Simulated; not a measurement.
# BaSi2O5Cu, a composed functional: a self-consistent calculation at fixed positions

Program: an electronic-structure code (development build), plane waves with its own PAW datasets. The cell is a known structure type with other elements put in, at an estimated volume. It was generated, and needn't be a real material.

## Input

Lengths are in Å, energies in eV and positions fractional. Keys for the starting density, mixing and convergence are left out.

```yaml
crystal:
  lattice:
    - [3.417381, 4.829653, 0.0]
    - [3.417381, -4.829653, 0.0]
    - [0.447637, 0.0, -4.161163]
  atoms:
    - { symbol: Ba, position: [0.0, 0.0, 0.0] }
    - { symbol: Si, position: [0.4879, 0.8705, 0.6] }
    - { symbol: Si, position: [0.1295, 0.5121, 0.4] }
    - { symbol: O, position: [0.238, 0.762, 0.5] }
    - { symbol: O, position: [0.5411, 0.0853, 0.757] }
    - { symbol: O, position: [0.9147, 0.4589, 0.243] }
    - { symbol: O, position: [0.6666, 0.7608, 0.535] }
    - { symbol: O, position: [0.2392, 0.3334, 0.465] }
    - { symbol: Cu, position: [0.5898, 0.4102, 0.5] }
kpoints:
  mp_grid: { grid: [3, 3, 4], shift: [0.0, 0.0, 0.0] }
magnetization:
  spin_polarized: false
scf:
  occupations: { method: fermi_dirac, width: 0.1146 }
  lower_state_search: "off"
hamiltonian:
  pseudopotentials: { kind: paw }
  xc: { exchange: rpbe, correlation: pbe }
total_charge: -1
basis:
  ecutwfc: 420
```

## Result

- Free energy: -16703.3061 eV per cell, -1855.9229 eV per atom (its zero depends on the PAW datasets)
- Energy extrapolated to zero smearing: -16703.2487 eV per cell
- Valence electrons: 68
- k-points at the start of the run: 14
- Spin: not polarised

Electrons near each atom are the smooth valence density's integral over a sphere (radii in Å: Ba 1.40, Si 1.40, O 0.95, Cu 1.40). The spheres may overlap, only waves up to 11 Å⁻¹ are summed, and the values aren't ionic charges.

| Atom | Electrons |
|---|---|
| Ba 1 | 7.40 |
| Si 2 | 9.10 |
| Si 3 | 9.10 |
| O 4 | 6.19 |
| O 5 | 5.99 |
| O 6 | 5.99 |
| O 7 | 6.00 |
| O 8 | 6.00 |
| Cu 9 | 18.84 |

Long-wave Fourier components of the smooth valence density, as its integral over the cell times exp(-iG·r), in electrons:

| h k l | d, Å | Re | Im |
|---|---|---|---|
| 0 1 0 | 5.558 | -11.3 | -5.24 |
| 1 0 0 | 5.558 | -11.3 | 5.24 |
| 1 -1 0 | 4.830 | 3.22 | -9.84 |
| 0 0 1 | 4.161 | -28.8 | 0.00 |
| 0 1 1 | 3.480 | 18.1 | 12.9 |
| 1 0 1 | 3.480 | 18.1 | -12.9 |
| 1 1 0 | 3.398 | 7.11 | 0.00 |
| 0 1 -1 | 3.199 | 19.5 | -8.44 |
| 1 0 -1 | 3.199 | 19.5 | 8.44 |
| 1 -1 1 | 3.152 | -4.79 | 7.79 |
| 1 -1 -1 | 3.152 | -4.79 | 7.79 |
| 1 -2 0 | 2.910 | 4.86 | 14.2 |
| 2 -1 0 | 2.910 | 4.86 | 14.2 |
| 1 1 1 | 2.782 | -11.9 | 0.00 |

This state isn't known to be the ground state.
